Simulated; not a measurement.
# Li2S2H2N, r2SCAN: a self-consistent calculation at fixed positions

Program: an electronic-structure code (development build), plane waves with its own PAW datasets. The cell is a crystal's, with a point defect. It was generated, and needn't be a real material.

## Input

Lengths are in Å, energies in eV and positions fractional. Keys for the starting density, mixing and convergence are left out.

```yaml
crystal:
  lattice:
    - [-6.108771, 0.07122, 0.027633]
    - [0.02012, -3.097731, 2.991008]
    - [-0.044871, 2.850709, 2.739345]
  atoms:
    - { symbol: Li, position: [0.511406, 0.507249, 0.519819] }
    - { symbol: Li, position: [0.003793, 0.487509, 0.505964] }
    - { symbol: S, position: [0.24645, 0.480588, 0.997385] }
    - { symbol: S, position: [0.749447, 0.998262, 0.469277] }
    - { symbol: H, position: [0.752147, 0.981032, 0.147155] }
    - { symbol: H, position: [0.256273, 0.126548, 0.975969] }
    - { symbol: "N", position: [0.532147, 0.050156, 0.980047] }
kpoints:
  mp_grid: { grid: [3, 4, 5], shift: [0.5, 0.5, 0.0] }
magnetization:
  spin_polarized: false
scf:
  occupations: { method: cold, width: 0.0261 }
  lower_state_search: "off"
hamiltonian:
  pseudopotentials: { kind: paw }
  xc: r2scan
basis:
  ecutwfc: 500
```

## Result

- Free energy: -2636.5303 eV per cell, -376.6472 eV per atom (its zero depends on the PAW datasets)
- Energy extrapolated to zero smearing: -2636.5302 eV per cell
- Valence electrons: 25
- k-points at the start of the run: 30
- Spin: not polarised

Electrons near each atom are the smooth valence density's integral over a sphere (radii in Å: Li 1.40, S 1.32, H 0.66, N 1.02). The spheres may overlap, only waves up to 11 Å⁻¹ are summed, and the values aren't ionic charges.

| Atom | Electrons |
|---|---|
| Li 1 | 2.61 |
| Li 2 | 2.64 |
| S 3 | 5.35 |
| S 4 | 5.51 |
| H 5 | 0.85 |
| H 6 | 0.61 |
| N 7 | 4.35 |

Long-wave Fourier components of the smooth valence density, as its integral over the cell times exp(-iG·r), in electrons:

| h k l | d, Å | Re | Im |
|---|---|---|---|
| 1 0 0 | 6.107 | -4.42 | 0.99 |
| 0 1 0 | 4.303 | 0.71 | -2.28 |
| 0 0 1 | 3.950 | 1.01 | -0.33 |
| 1 -1 0 | 3.533 | -2.78 | 6.68 |
| 1 1 0 | 3.503 | -4.26 | 8.23 |
| 1 0 1 | 3.351 | -2.30 | -6.37 |
| 1 0 -1 | 3.283 | -4.59 | -4.99 |
| 2 0 0 | 3.054 | 0.23 | -1.77 |
| 0 1 -1 | 2.965 | 2.12 | -0.78 |
| 0 1 1 | 2.857 | 2.65 | -2.53 |
| 1 -1 1 | 2.692 | -1.46 | -0.72 |
| 1 1 -1 | 2.644 | -3.84 | 1.83 |
| 1 1 1 | 2.598 | -2.33 | 1.49 |
| 1 -1 -1 | 2.578 | -3.05 | -0.27 |

This state isn't known to be the ground state.
